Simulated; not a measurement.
# Pt, HSE06: a self-consistent calculation at fixed positions

Program: an electronic-structure code (development build), plane waves with its own PAW datasets. The system is an isolated atom, molecule or cluster in a periodic box.

## Input

Lengths are in Å, energies in eV and positions fractional. Keys for the starting density, mixing and convergence are left out.

```yaml
crystal:
  lattice:
    - [10.58135, 0.0, 0.0]
    - [0.0, 10.817621, 0.0]
    - [0.0, 0.0, 10.491112]
  atoms:
    - { symbol: Pt, position: [0.5, 0.5, 0.5], spin: 2.0 }
kpoints:
  mp_grid: { grid: [1, 1, 1], shift: [0, 0, 0] }
magnetization:
  spin_polarized: true
scf:
  occupations: { method: fermi_dirac }
hamiltonian:
  pseudopotentials: { kind: paw }
  xc: hse06
basis:
  ecutwfc: 420
```

## Result

- Free energy: -12520.2535 eV per cell, -12520.2535 eV per atom (its zero depends on the PAW datasets)
- Energy extrapolated to zero smearing: -12520.2534 eV per cell
- Valence electrons: 18
- k-points at the start of the run: 1
- Spin: collinear
- Total spin moment of the cell: about 2.0 μB

Electrons near each atom are the smooth valence density's integral over a sphere (radii in Å: Pt 1.40). The spheres may overlap, only waves up to 11 Å⁻¹ are summed, and the values aren't ionic charges. The spin moments are the program's own, from other spheres that don't overlap.

| Atom | Electrons | Spin moment, μB |
|---|---|---|
| Pt 1 | 16.48 | 2.00 |

Long-wave Fourier components of the smooth valence density, as its integral over the cell times exp(-iG·r), in electrons:

| h k l | d, Å | Re | Im |
|---|---|---|---|
| 0 1 0 | 10.818 | -17.2 | 0.00 |
| 1 0 0 | 10.581 | -17.2 | 0.00 |
| 0 0 1 | 10.491 | -17.2 | 0.00 |
| 1 1 0 | 7.564 | 16.5 | 0.00 |
| 1 -1 0 | 7.564 | 16.5 | 0.00 |
| 0 1 1 | 7.531 | 16.5 | 0.00 |
| 0 1 -1 | 7.531 | 16.5 | 0.00 |
| 1 0 1 | 7.450 | 16.4 | 0.00 |
| 1 0 -1 | 7.450 | 16.4 | 0.00 |
| 1 1 1 | 6.136 | -15.8 | 0.00 |
| 1 1 -1 | 6.136 | -15.8 | 0.00 |
| 1 -1 1 | 6.136 | -15.8 | 0.00 |
| 1 -1 -1 | 6.136 | -15.8 | 0.00 |
| 0 2 0 | 5.409 | 15.2 | 0.00 |

This state isn't known to be the ground state.
